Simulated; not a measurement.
# Br4Be2, r2SCAN: a self-consistent calculation at fixed positions

Program: an electronic-structure code (development build), plane waves with its own PAW datasets. The cell is strained, with displaced atoms. It was generated, and needn't be a real material.

## Input

Lengths are in Å, energies in eV and positions fractional. Keys for the starting density, mixing and convergence are left out.

```yaml
crystal:
  lattice:
    - [-0.116979, -0.032374, 5.650941]
    - [5.714555, 0.065941, -0.117528]
    - [2.977369, 5.282672, -2.91462]
  atoms:
    - { symbol: Br, position: [0.196278, 0.091936, 0.266188] }
    - { symbol: Br, position: [0.903751, 0.851728, 0.835932] }
    - { symbol: Br, position: [0.435783, 0.278648, 0.808927] }
    - { symbol: Br, position: [0.566204, 0.617983, 0.242099] }
    - { symbol: Be, position: [0.246363, 0.057289, 0.944566] }
    - { symbol: Be, position: [0.752759, 0.951759, 0.009192] }
kpoints:
  mp_grid: { grid: [4, 4, 4], shift: [0.0, 0.5, 0.0] }
magnetization:
  spin_polarized: false
scf:
  occupations: { method: gaussian, width: 0.0456 }
  lower_state_search: "off"
hamiltonian:
  pseudopotentials: { kind: paw }
  xc: r2scan
basis:
  ecutwfc: 500
```

## Result

- Free energy: -11363.0387 eV per cell, -1893.8398 eV per atom (its zero depends on the PAW datasets)
- Energy extrapolated to zero smearing: -11363.0387 eV per cell
- Valence electrons: 32
- k-points at the start of the run: 32
- Spin: not polarised

Electrons near each atom are the smooth valence density's integral over a sphere (radii in Å: Br 1.40, Be 1.31). The spheres may overlap, only waves up to 11 Å⁻¹ are summed, and the values aren't ionic charges.

| Atom | Electrons |
|---|---|
| Br 1 | 6.08 |
| Br 2 | 6.25 |
| Br 3 | 6.38 |
| Br 4 | 6.10 |
| Be 5 | 2.38 |
| Be 6 | 2.12 |

Long-wave Fourier components of the smooth valence density, as its integral over the cell times exp(-iG·r), in electrons:

| h k l | d, Å | Re | Im |
|---|---|---|---|
| 0 0 1 | 5.232 | 6.58 | -1.04 |
| 0 1 1 | 5.061 | 4.64 | 2.29 |
| 1 0 -1 | 4.992 | 3.05 | -0.85 |
| 0 1 0 | 4.965 | 4.77 | -0.27 |
| 1 0 0 | 4.947 | -3.43 | -1.87 |
| 1 -1 -1 | 4.100 | -0.19 | 0.11 |
| 1 1 0 | 3.935 | -0.65 | 0.24 |
| 1 -1 -2 | 3.266 | -11.8 | -0.76 |
| 1 -1 0 | 3.190 | 10.6 | -4.58 |
| 1 1 1 | 3.158 | -11.7 | 1.78 |
| 1 1 -1 | 3.132 | 10.8 | 4.01 |
| 0 1 2 | 3.007 | 0.50 | 2.86 |
| 1 0 -2 | 2.982 | 2.19 | 0.88 |
| 1 0 1 | 2.953 | -1.68 | 1.82 |

This state isn't known to be the ground state.
